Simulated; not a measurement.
# Ba2PdSeO2, a composed functional: a self-consistent calculation at fixed positions

Program: an electronic-structure code (development build), plane waves with its own PAW datasets. The cell is a known structure type with other elements put in, at an estimated volume. It was generated, and needn't be a real material.

## Input

Lengths are in Å, energies in eV and positions fractional. Keys for the starting density, mixing and convergence are left out.

```yaml
crystal:
  lattice:
    - [2.133674, 3.69563, 0.0]
    - [-2.133674, 3.69563, 0.0]
    - [0.0, -2.463753, 9.530808]
  atoms:
    - { symbol: Ba, position: [0.255, 0.255, 0.765] }
    - { symbol: Ba, position: [0.745, 0.745, 0.235] }
    - { symbol: Pd, position: [0.5, 0.5, 0.5], spin: 1.0 }
    - { symbol: Se, position: [0.0, 0.0, 0.0] }
    - { symbol: O, position: [0.437, 0.437, 0.311] }
    - { symbol: O, position: [0.563, 0.563, 0.689] }
kpoints:
  mp_grid: { grid: [5, 5, 2], shift: [0, 0, 0] }
magnetization:
  spin_polarized: true
scf:
  occupations: { method: fermi_dirac }
hamiltonian:
  pseudopotentials: { kind: paw }
  xc: { exchange: pbe, correlation: pbe, exx: { coeff: 0.167 } }
total_charge: -1
basis:
  ecutwfc: 420
```

## Result

- Free energy: -25479.4650 eV per cell, -4246.5775 eV per atom (its zero depends on the PAW datasets)
- Energy extrapolated to zero smearing: -25479.4644 eV per cell
- Valence electrons: 67
- k-points at the start of the run: 18
- Spin: collinear
- Total spin moment of the cell: about 1.0 μB

Electrons near each atom are the smooth valence density's integral over a sphere (radii in Å: Ba 1.40, Pd 1.40, Se 1.40, O 0.95). The spheres may overlap, only waves up to 11 Å⁻¹ are summed, and the values aren't ionic charges. The spin moments are the program's own, from other spheres that don't overlap.

| Atom | Electrons | Spin moment, μB |
|---|---|---|
| Ba 1 | 7.46 | 0.01 |
| Ba 2 | 7.46 | 0.01 |
| Pd 3 | 18.10 | 0.45 |
| Se 4 | 15.14 | 0.02 |
| O 5 | 5.79 | 0.18 |
| O 6 | 5.79 | 0.18 |

Long-wave Fourier components of the smooth valence density, as its integral over the cell times exp(-iG·r), in electrons:

| h k l | d, Å | Re | Im |
|---|---|---|---|
| 0 0 1 | 9.531 | -4.41 | 0.00 |
| 0 0 2 | 4.765 | 8.70 | 0.00 |
| 1 0 0 | 3.665 | -10.6 | 0.00 |
| 0 1 0 | 3.665 | -10.6 | 0.00 |
| 1 1 -1 | 3.665 | -10.5 | 0.00 |
| 1 0 -1 | 3.578 | 23.2 | 0.00 |
| 0 1 -1 | 3.578 | 23.2 | 0.00 |
| 1 1 0 | 3.578 | 23.1 | 0.00 |
| 0 1 1 | 3.283 | 31.9 | 0.00 |
| 1 0 1 | 3.283 | 31.9 | 0.00 |
| 1 1 -2 | 3.283 | 31.8 | 0.00 |
| 0 0 3 | 3.177 | 5.55 | 0.00 |
| 0 1 -2 | 3.104 | 1.96 | 0.00 |
| 1 0 -2 | 3.104 | 1.96 | 0.00 |

This state isn't known to be the ground state.
